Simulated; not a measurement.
# Te2Ir2Pb, PBE: a self-consistent calculation at fixed positions

Program: an electronic-structure code (development build), plane waves with its own PAW datasets. The cell is a known structure type with other elements put in, at an estimated volume. It was generated, and needn't be a real material.

## Input

Lengths are in Å, energies in eV and positions fractional. Keys for the starting density, mixing and convergence are left out.

```yaml
crystal:
  lattice:
    - [0.0, 4.22832, 0.0]
    - [4.22832, 0.0, 0.0]
    - [2.11416, 2.11416, -6.735737]
  atoms:
    - { symbol: Te, position: [0.3523, 0.3523, 0.2954] }
    - { symbol: Te, position: [0.6477, 0.6477, 0.7046] }
    - { symbol: Ir, position: [0.75, 0.25, 0.5] }
    - { symbol: Ir, position: [0.25, 0.75, 0.5] }
    - { symbol: Pb, position: [0.0, 0.0, 0.0] }
kpoints:
  mp_grid: { grid: [5, 5, 3], shift: [0.5, 0.5, 0.0] }
magnetization:
  spin_polarized: false
scf:
  occupations: { method: gaussian, width: 0.1009 }
  lower_state_search: "off"
hamiltonian:
  pseudopotentials: { kind: paw }
  xc: pbe
basis:
  ecutwfc: 420
```

## Result

- Free energy: -49735.1350 eV per cell, -9947.0270 eV per atom (its zero depends on the PAW datasets)
- Energy extrapolated to zero smearing: -49735.1224 eV per cell
- Valence electrons: 80
- k-points at the start of the run: 24
- Spin: not polarised

Electrons near each atom are the smooth valence density's integral over a sphere (radii in Å: Te 1.40, Ir 1.40, Pb 1.40). The spheres may overlap, only waves up to 11 Å⁻¹ are summed, and the values aren't ionic charges.

| Atom | Electrons |
|---|---|
| Te 1 | 14.44 |
| Te 2 | 14.44 |
| Ir 3 | 16.27 |
| Ir 4 | 16.27 |
| Pb 5 | 11.82 |

Long-wave Fourier components of the smooth valence density, as its integral over the cell times exp(-iG·r), in electrons:

| h k l | d, Å | Re | Im |
|---|---|---|---|
| 0 0 1 | 6.736 | -26.2 | 0.00 |
| 0 1 0 | 4.034 | -4.36 | 0.00 |
| 0 1 1 | 4.034 | -4.36 | 0.00 |
| 1 0 0 | 4.034 | -4.36 | 0.00 |
| 1 0 1 | 4.034 | -4.36 | 0.00 |
| 0 0 2 | 3.368 | 13.1 | 0.00 |
| 0 1 2 | 3.078 | 25.4 | 0.00 |
| 0 1 -1 | 3.078 | 25.4 | 0.00 |
| 1 0 2 | 3.078 | 25.4 | 0.00 |
| 1 0 -1 | 3.078 | 25.4 | 0.00 |
| 1 1 1 | 2.990 | 6.05 | 0.00 |
| 1 -1 0 | 2.990 | 6.06 | 0.00 |
| 1 1 0 | 2.733 | 20.0 | 0.00 |
| 1 1 2 | 2.733 | 20.0 | 0.00 |

This state isn't known to be the ground state.
